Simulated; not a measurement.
# AuLi2Sb, HSE06 with spin-orbit coupling: a self-consistent calculation at fixed positions

Program: an electronic-structure code (development build), plane waves with its own PAW datasets. The cell is strained, with displaced atoms. It was generated, and needn't be a real material.

## Input

Lengths are in Å, energies in eV and positions fractional. Keys for the starting density, mixing and convergence are left out.

```yaml
crystal:
  lattice:
    - [-0.024843, 3.22434, 3.202699]
    - [3.182372, -0.029759, 3.207616]
    - [3.171414, 3.218298, -0.018801]
  atoms:
    - { symbol: Au, position: [0.785082, 0.765703, 0.717785] }
    - { symbol: Li, position: [0.577565, 0.442173, 0.53067] }
    - { symbol: Sb, position: [0.010037, 0.000513, 0.010358] }
    - { symbol: Li, position: [0.246687, 0.200536, 0.161769] }
kpoints:
  mp_grid: { grid: [3, 3, 3], shift: [0, 0, 0] }
magnetization:
  noncollinear: true
  spin_orbit: true
scf:
  occupations: { method: fermi_dirac }
hamiltonian:
  pseudopotentials: { kind: paw_fr }
  xc: hse06
basis:
  ecutwfc: 420
```

## Result

The hybrid ran on the mesh above. Its free energy and density were then corrected to a 5×5×5 mesh, by adding the change that a PBE run showed between the two meshes.

- Free energy: -20063.2850 eV per cell, -5015.8213 eV per atom (its zero depends on the PAW datasets)
- Valence electrons: 40
- k-points at the start of the run: 14
- Spin: spinor wavefunctions, with every site's spin moment under 0.01 μB

Electrons near each atom are the smooth valence density's integral over a sphere (radii in Å: Au 1.40, Li 1.40, Sb 1.40). The spheres may overlap, only waves up to 11 Å⁻¹ are summed, and the values aren't ionic charges.

| Atom | Electrons |
|---|---|
| Au 1 | 18.00 |
| Li 2 | 2.83 |
| Sb 3 | 13.32 |
| Li 4 | 3.13 |

Long-wave Fourier components of the smooth valence density, as the integral over the cell of the density times exp(-iG·r), in electrons:

| h k l | d, Å | Re | Im |
|---|---|---|---|
| 0 1 0 | 3.728 | 10.5 | 10.9 |
| 1 0 0 | 3.720 | 11.6 | 11.7 |
| 0 0 1 | 3.711 | 6.69 | 11.5 |
| 1 1 1 | 3.682 | 5.07 | -13.1 |
| 1 0 1 | 3.236 | -3.23 | -3.31 |
| 1 1 0 | 3.215 | -2.30 | 2.39 |
| 0 1 1 | 3.189 | -2.28 | -3.08 |
| 0 1 -1 | 2.289 | 17.9 | -1.72 |
| 1 -1 0 | 2.284 | 17.9 | -3.11 |
| 2 1 1 | 2.272 | 16.6 | -4.06 |
| 1 0 -1 | 2.269 | 17.4 | -4.79 |
| 1 2 1 | 2.259 | 16.9 | -1.20 |
| 1 1 2 | 2.259 | 16.5 | 0.20 |
| 1 -1 1 | 1.957 | 4.72 | 5.81 |

This state isn't known to be the ground state.
